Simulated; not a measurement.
# La2Sb2Sr, PBE: a self-consistent calculation at fixed positions

Program: an electronic-structure code (development build), plane waves with its own PAW datasets. The cell is a known structure type with other elements put in, at an estimated volume. It was generated, and needn't be a real material.

## Input

Lengths are in Å, energies in eV and positions fractional. Keys for the starting density, mixing and convergence are left out.

```yaml
crystal:
  lattice:
    - [5.169198, 0.0, 0.0]
    - [-2.584599, 4.476657, 0.0]
    - [0.0, 0.0, 8.611664]
  atoms:
    - { symbol: La, position: [0.3333, 0.6667, 0.6286] }
    - { symbol: La, position: [0.6667, 0.3333, 0.3714] }
    - { symbol: Sb, position: [0.3333, 0.6667, 0.2571] }
    - { symbol: Sb, position: [0.6667, 0.3333, 0.7429] }
    - { symbol: Sr, position: [0.0, 0.0, 0.0] }
kpoints:
  mp_grid: { grid: [4, 4, 2], shift: [0.0, 0.0, 0.0] }
magnetization:
  spin_polarized: false
scf:
  occupations: { method: fermi_dirac, width: 0.0352 }
  lower_state_search: "off"
hamiltonian:
  pseudopotentials: { kind: paw }
  xc: pbe
basis:
  ecutwfc: 420
```

## Result

- Free energy: -29017.2730 eV per cell, -5803.4546 eV per atom (its zero depends on the PAW datasets)
- Energy extrapolated to zero smearing: -29017.2537 eV per cell
- Valence electrons: 62
- k-points at the start of the run: 14
- Spin: not polarised

Electrons near each atom are the smooth valence density's integral over a sphere (radii in Å: La 1.40, Sb 1.40, Sr 1.40). The spheres may overlap, only waves up to 11 Å⁻¹ are summed, and the values aren't ionic charges.

| Atom | Electrons |
|---|---|
| La 1 | 8.25 |
| La 2 | 8.25 |
| Sb 3 | 13.25 |
| Sb 4 | 13.25 |
| Sr 5 | 7.93 |

Long-wave Fourier components of the smooth valence density, as its integral over the cell times exp(-iG·r), in electrons:

| h k l | d, Å | Re | Im |
|---|---|---|---|
| 0 0 1 | 8.612 | -5.66 | 0.00 |
| 0 1 0 | 4.477 | -11.6 | 0.00 |
| 1 0 0 | 4.477 | -11.6 | 0.00 |
| 1 -1 0 | 4.477 | -11.7 | 0.00 |
| 0 0 2 | 4.306 | -16.9 | 0.00 |
| 0 1 1 | 3.972 | 22.1 | 0.00 |
| 0 1 -1 | 3.972 | -1.09 | 0.00 |
| 1 0 1 | 3.972 | -1.09 | 0.00 |
| 1 0 -1 | 3.972 | 22.1 | 0.00 |
| 1 -1 1 | 3.972 | 22.1 | 0.00 |
| 1 -1 -1 | 3.972 | -1.08 | 0.00 |
| 0 1 2 | 3.103 | 20.0 | 0.00 |
| 0 1 -2 | 3.103 | 8.20 | 0.00 |
| 1 0 2 | 3.103 | 8.20 | 0.00 |

This state isn't known to be the ground state.
